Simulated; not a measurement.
# Pt8Ho4, PBE +U: a self-consistent calculation at fixed positions

Program: an electronic-structure code (development build), plane waves with its own PAW datasets. The cell matches entry 1523545 of the Crystallography Open Database, at 1.022 times its volume per atom.

## Input

Lengths are in Å, energies in eV and positions fractional. Keys for the starting density, mixing and convergence are left out.

```yaml
crystal:
  lattice:
    - [0.0, 3.82339051, 3.82339051]
    - [3.82339051, 0.0, 3.82339051]
    - [7.64678102, 7.64678102, 0.0]
  atoms:
    - { symbol: Pt, position: [0.625, 0.625, 0.3125], spin: 0.6 }
    - { symbol: Pt, position: [0.625, 0.625, 0.8125], spin: 0.6 }
    - { symbol: Pt, position: [0.125, 0.625, 0.3125], spin: 0.6 }
    - { symbol: Pt, position: [0.125, 0.625, 0.8125], spin: 0.6 }
    - { symbol: Pt, position: [0.625, 0.625, 0.0625], spin: 0.6 }
    - { symbol: Pt, position: [0.625, 0.625, 0.5625], spin: 0.6 }
    - { symbol: Pt, position: [0.625, 0.125, 0.3125], spin: 0.6 }
    - { symbol: Pt, position: [0.625, 0.125, 0.8125], spin: 0.6 }
    - { symbol: Ho, position: [0.0, 0.0, 0.0], spin: 3.0 }
    - { symbol: Ho, position: [0.0, 0.0, 0.5], spin: 3.0 }
    - { symbol: Ho, position: [0.25, 0.25, 0.125], spin: 3.0 }
    - { symbol: Ho, position: [0.25, 0.25, 0.625], spin: 3.0 }
kpoints:
  mp_grid: { grid: [4, 4, 2], shift: [0.0, 0.0, 0.0] }
magnetization:
  spin_polarized: true
scf:
  occupations: { method: fermi_dirac, width: 0.1217 }
  lower_state_search: "off"
hamiltonian:
  pseudopotentials: { kind: paw }
  xc: pbe
  hubbard:
    projectors: all-electron-ortho-atomic
    sites: [{ species: Ho, l: f, u_eff: 4.52 }]
basis:
  ecutwfc: 420
```

## Result

- Free energy: -145472.1261 eV per cell, -12122.6772 eV per atom (its zero depends on the PAW datasets)
- Valence electrons: 228
- Spin: collinear

Electrons near each atom are the smooth valence density's integral over a sphere (radii in Å: Pt 1.40, Ho 1.40). The spheres may overlap, only waves up to 11 Å⁻¹ are summed, and the values aren't ionic charges. The spin moments are the program's own, from other spheres that don't overlap.

| Atom | Electrons | Spin moment, μB |
|---|---|---|
| Pt 1 | 17.13 | -0.01 |
| Pt 2 | 17.13 | -0.01 |
| Pt 3 | 17.13 | -0.01 |
| Pt 4 | 17.13 | -0.01 |
| Pt 5 | 17.13 | -0.01 |
| Pt 6 | 17.13 | -0.01 |
| Pt 7 | 17.13 | -0.01 |
| Pt 8 | 17.13 | -0.01 |
| Ho 9 | 18.80 | 3.98 |
| Ho 10 | 18.80 | 3.98 |
| Ho 11 | 18.80 | 3.98 |
| Ho 12 | 18.80 | 3.98 |

Long-wave Fourier components of the smooth valence density, as its integral over the cell times exp(-iG·r), in electrons:

| h k l | d, Å | Re | Im |
|---|---|---|---|
| 0 1 0 | 4.415 | -6.88 | 6.88 |
| 0 0 2 | 4.415 | -6.88 | 6.88 |
| 1 0 0 | 4.415 | -6.88 | 6.88 |
| 1 1 2 | 4.415 | -6.88 | -6.88 |
| 0 1 -2 | 2.704 | 49.3 | 0.00 |
| 1 0 -2 | 2.704 | 49.3 | 0.00 |
| 1 2 2 | 2.704 | 49.3 | 0.00 |
| 1 -1 0 | 2.704 | 49.3 | 0.00 |
| 2 1 2 | 2.704 | 49.3 | 0.00 |
| 1 1 4 | 2.704 | 49.3 | 0.00 |
| 0 2 2 | 2.306 | 44.2 | 44.2 |
| 1 2 0 | 2.306 | 44.2 | 44.2 |
| 1 2 4 | 2.306 | 44.2 | -44.2 |
| 1 -1 2 | 2.306 | 44.2 | -44.2 |

A later search on this cell and these settings reached a lower state, so the state above isn't the ground state. An open f shell has many self-consistent states, and a run often ends in a higher one.
